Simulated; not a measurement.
# O3TiLa, PBE0: a self-consistent calculation at fixed positions

Program: an electronic-structure code (development build), plane waves with its own PAW datasets. The cell matches entry 4124868 of the Crystallography Open Database, at 1.033 times its volume per atom.

## Input

Lengths are in Å, energies in eV and positions fractional. Keys for the starting density, mixing and convergence are left out.

```yaml
crystal:
  lattice:
    - [3.962985, 0.0, 0.0]
    - [0.0, 3.962985, 0.0]
    - [0.0, 0.0, 3.962985]
  atoms:
    - { symbol: O, position: [0.5, 0.5, 0.0], spin: 0.0 }
    - { symbol: O, position: [0.0, 0.5, 0.5], spin: 0.0 }
    - { symbol: O, position: [0.5, 0.0, 0.5], spin: 0.0 }
    - { symbol: Ti, position: [0.5, 0.5, 0.5], spin: 1.0 }
    - { symbol: La, position: [0.0, 0.0, 0.0], spin: 0.0 }
kpoints:
  mp_grid: { grid: [5, 5, 5], shift: [0, 0, 0] }
magnetization:
  spin_polarized: true
scf:
  occupations: { method: cold, width: 0.0326 }
hamiltonian:
  pseudopotentials: { kind: paw }
  xc: pbe0
basis:
  ecutwfc: 420
```

## Result

- Free energy: -10463.2518 eV per cell, -2092.6504 eV per atom (its zero depends on the PAW datasets)
- Energy extrapolated to zero smearing: -10463.2518 eV per cell
- Valence electrons: 41
- k-points at the start of the run: 10
- Spin: collinear
- Total spin moment of the cell: about -1.0 μB

Electrons near each atom are the smooth valence density's integral over a sphere (radii in Å: O 0.95, Ti 1.40, La 1.40). The spheres may overlap, only waves up to 11 Å⁻¹ are summed, and the values aren't ionic charges. The spin moments are the program's own, from other spheres that don't overlap.

| Atom | Electrons | Spin moment, μB |
|---|---|---|
| O 1 | 5.78 | 0.00 |
| O 2 | 5.78 | 0.00 |
| O 3 | 5.78 | 0.00 |
| Ti 4 | 11.99 | -0.63 |
| La 5 | 7.99 | -0.04 |

Long-wave Fourier components of the smooth valence density, as its integral over the cell times exp(-iG·r), in electrons:

| h k l | d, Å | Re | Im |
|---|---|---|---|
| 0 0 1 | 3.963 | -8.13 | 0.00 |
| 0 1 0 | 3.963 | -8.12 | 0.00 |
| 1 0 0 | 3.963 | -8.12 | 0.00 |
| 0 1 1 | 2.802 | 5.94 | 0.00 |
| 0 1 -1 | 2.802 | 6.08 | 0.00 |
| 1 0 1 | 2.802 | 5.94 | 0.00 |
| 1 0 -1 | 2.802 | 6.08 | 0.00 |
| 1 1 0 | 2.802 | 5.94 | 0.00 |
| 1 -1 0 | 2.802 | 6.06 | 0.00 |
| 1 1 1 | 2.288 | 7.52 | 0.00 |
| 1 1 -1 | 2.288 | 7.38 | 0.00 |
| 1 -1 1 | 2.288 | 7.39 | 0.00 |
| 1 -1 -1 | 2.288 | 7.39 | 0.00 |
| 0 0 2 | 1.982 | 15.1 | 0.00 |

This state isn't known to be the ground state. A hybrid can settle in a wrong state on a partly filled d or f shell, so these values are doubtful.
